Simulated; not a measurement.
# Yb4Au6Sn4, r2SCAN: a self-consistent calculation at fixed positions

Program: an electronic-structure code (development build), plane waves with its own PAW datasets. The cell is strained, with displaced atoms. It was generated, and needn't be a real material.

## Input

Lengths are in Å, energies in eV and positions fractional. Keys for the starting density, mixing and convergence are left out.

```yaml
crystal:
  lattice:
    - [4.787015, -0.019333, -0.044652]
    - [-2.41025, 4.122644, 0.01652]
    - [-2.545475, 1.35868, 15.622545]
  atoms:
    - { symbol: Yb, position: [0.495669, 0.56343, 0.268923] }
    - { symbol: Yb, position: [0.540137, 0.428191, 0.724034] }
    - { symbol: Yb, position: [0.49153, 0.460063, 0.503467] }
    - { symbol: Yb, position: [0.994112, 0.029614, 0.993941] }
    - { symbol: Au, position: [0.104751, 0.976775, 0.198667] }
    - { symbol: Au, position: [0.930169, 0.048509, 0.805398] }
    - { symbol: Au, position: [0.216915, 0.813414, 0.607843] }
    - { symbol: Au, position: [0.817694, 0.223951, 0.384665] }
    - { symbol: Au, position: [0.382347, 0.640108, 0.061582] }
    - { symbol: Au, position: [0.650676, 0.370453, 0.928827] }
    - { symbol: Sn, position: [0.162657, 0.917333, 0.386552] }
    - { symbol: Sn, position: [0.876001, 0.164535, 0.619966] }
    - { symbol: Sn, position: [0.275106, 0.6952, 0.875995] }
    - { symbol: Sn, position: [0.702312, 0.290536, 0.126478] }
kpoints:
  mp_grid: { grid: [5, 5, 2], shift: [0.0, 0.0, 0.5] }
magnetization:
  spin_polarized: false
scf:
  occupations: { method: gaussian, width: 0.0758 }
  lower_state_search: standard
hamiltonian:
  pseudopotentials: { kind: paw }
  xc: r2scan
basis:
  ecutwfc: 500
```

## Result

- Free energy: -158368.1554 eV per cell, -11312.0111 eV per atom (its zero depends on the PAW datasets)
- Energy extrapolated to zero smearing: -158368.1485 eV per cell
- Valence electrons: 266
- k-points at the start of the run: 25
- Spin: not polarised

Electrons near each atom are the smooth valence density's integral over a sphere (radii in Å: Yb 1.40, Au 1.40, Sn 1.40). The spheres may overlap, only waves up to 11 Å⁻¹ are summed, and the values aren't ionic charges.

| Atom | Electrons |
|---|---|
| Yb 1 | 22.10 |
| Yb 2 | 22.07 |
| Yb 3 | 22.06 |
| Yb 4 | 22.20 |
| Au 5 | 17.97 |
| Au 6 | 17.96 |
| Au 7 | 17.97 |
| Au 8 | 17.95 |
| Au 9 | 17.99 |
| Au 10 | 17.99 |
| Sn 11 | 12.42 |
| Sn 12 | 12.45 |
| Sn 13 | 12.29 |
| Sn 14 | 12.25 |

Long-wave Fourier components of the smooth valence density, as its integral over the cell times exp(-iG·r), in electrons:

| h k l | d, Å | Re | Im |
|---|---|---|---|
| 0 0 1 | 15.600 | 10.2 | 1.73 |
| 0 0 2 | 7.800 | 6.22 | 1.12 |
| 0 0 3 | 5.200 | 13.3 | 7.49 |
| 1 -1 -1 | 4.141 | 4.61 | 14.1 |
| 1 0 0 | 4.100 | -15.1 | 0.37 |
| 0 1 0 | 4.098 | -9.33 | -15.8 |
| 1 -1 0 | 4.077 | 42.9 | -5.34 |
| 1 0 -1 | 4.072 | 21.7 | 0.81 |
| 0 1 1 | 4.049 | 21.2 | 3.09 |
| 1 -1 -2 | 3.931 | -11.7 | 3.93 |
| 0 0 4 | 3.900 | 6.88 | 3.06 |
| 0 1 -1 | 3.884 | 4.63 | 5.77 |
| 1 0 1 | 3.867 | 7.50 | 7.14 |
| 1 0 -2 | 3.797 | 21.3 | -12.3 |

This state isn't known to be the ground state.
